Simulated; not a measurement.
# Sr8O8, PBE +U: a self-consistent calculation at fixed positions

Program: an electronic-structure code (development build), plane waves with its own PAW datasets. The cell is a crystal's, with a point defect. It was generated, and needn't be a real material.

## Input

Lengths are in Å, energies in eV and positions fractional. Keys for the starting density, mixing and convergence are left out.

```yaml
crystal:
  lattice:
    - [0.0, 5.2055663, 5.2055663]
    - [5.2055663, 0.0, 5.2055663]
    - [5.2055663, 5.2055663, 0.0]
  atoms:
    - { symbol: Sr, position: [0.0, 0.0, 0.0] }
    - { symbol: Sr, position: [0.007805814, 0.007805814, 0.492194186] }
    - { symbol: Sr, position: [0.007805814, 0.492194186, 0.007805814] }
    - { symbol: Sr, position: [0.007805814, 0.492194186, 0.492194186] }
    - { symbol: Sr, position: [0.492194186, 0.007805814, 0.007805814] }
    - { symbol: Sr, position: [0.492194186, 0.007805814, 0.492194186] }
    - { symbol: Sr, position: [0.492194186, 0.492194186, 0.007805814] }
    - { symbol: Sr, position: [0.5, 0.5, 0.5] }
    - { symbol: O, position: [0.25, 0.25, 0.25] }
    - { symbol: O, position: [0.25, 0.25, 0.75] }
    - { symbol: O, position: [0.25, 0.75, 0.25] }
    - { symbol: O, position: [0.25, 0.75, 0.75] }
    - { symbol: O, position: [0.75, 0.25, 0.25] }
    - { symbol: O, position: [0.75, 0.25, 0.75] }
    - { symbol: O, position: [0.75, 0.75, 0.25] }
    - { symbol: O, position: [0.75, 0.75, 0.75], spin: 1.0 }
kpoints:
  mp_grid: { grid: [3, 3, 3], shift: [0.0, 0.0, 0.0] }
magnetization:
  spin_polarized: true
scf:
  occupations: { method: fermi_dirac }
hamiltonian:
  pseudopotentials: { kind: paw }
  xc: pbe
  hubbard:
    projectors: all-electron-ortho-atomic
    sites: [{ species: O, l: p, u_eff: 5.13 }]
basis:
  ecutwfc: 420
total_charge: 1
```

## Result

- Free energy: -32914.3551 eV per cell, -2057.1472 eV per atom (its zero depends on the PAW datasets)
- Energy extrapolated to zero smearing: -32914.3549 eV per cell
- Valence electrons: 127
- k-points at the start of the run: 14 (the crystal's symmetry wasn't imposed)
- Spin: collinear
- Total spin moment of the cell: about 1.0 μB

Electrons near each atom are the smooth valence density's integral over a sphere (radii in Å: Sr 1.40, O 0.95). The spheres may overlap, only waves up to 11 Å⁻¹ are summed, and the values aren't ionic charges. The spin moments are the program's own, from other spheres that don't overlap.

| Atom | Electrons | Spin moment, μB |
|---|---|---|
| Sr 1 | 8.08 | 0.00 |
| Sr 2 | 8.08 | 0.00 |
| Sr 3 | 8.07 | 0.00 |
| Sr 4 | 8.07 | 0.00 |
| Sr 5 | 8.07 | 0.00 |
| Sr 6 | 8.07 | 0.00 |
| Sr 7 | 8.08 | 0.00 |
| Sr 8 | 8.08 | 0.00 |
| O 9 | 5.72 | 0.01 |
| O 10 | 5.67 | 0.01 |
| O 11 | 5.67 | 0.00 |
| O 12 | 5.67 | 0.00 |
| O 13 | 5.67 | 0.00 |
| O 14 | 5.67 | 0.00 |
| O 15 | 5.67 | 0.00 |
| O 16 | 5.44 | 0.90 |

Long-wave Fourier components of the smooth valence density, as its integral over the cell times exp(-iG·r), in electrons:

| h k l | d, Å | Re | Im |
|---|---|---|---|
| 0 0 1 | 6.011 | 0.00 | -2.60 |
| 0 1 0 | 6.011 | 0.00 | -2.55 |
| 1 0 0 | 6.011 | 0.00 | -2.55 |
| 1 1 1 | 6.011 | 0.00 | 2.60 |
| 0 1 1 | 5.206 | 0.37 | 0.00 |
| 1 0 1 | 5.206 | 0.37 | 0.00 |
| 1 1 0 | 5.206 | 0.45 | 0.00 |
| 0 1 -1 | 3.681 | -0.22 | 0.00 |
| 1 0 -1 | 3.681 | -0.22 | 0.00 |
| 1 1 2 | 3.681 | -0.28 | 0.00 |
| 1 -1 0 | 3.681 | -0.04 | 0.00 |
| 1 2 1 | 3.681 | -0.22 | 0.00 |
| 2 1 1 | 3.681 | -0.22 | 0.00 |
| 0 1 2 | 3.139 | 0.00 | -0.17 |

This state isn't known to be the ground state.
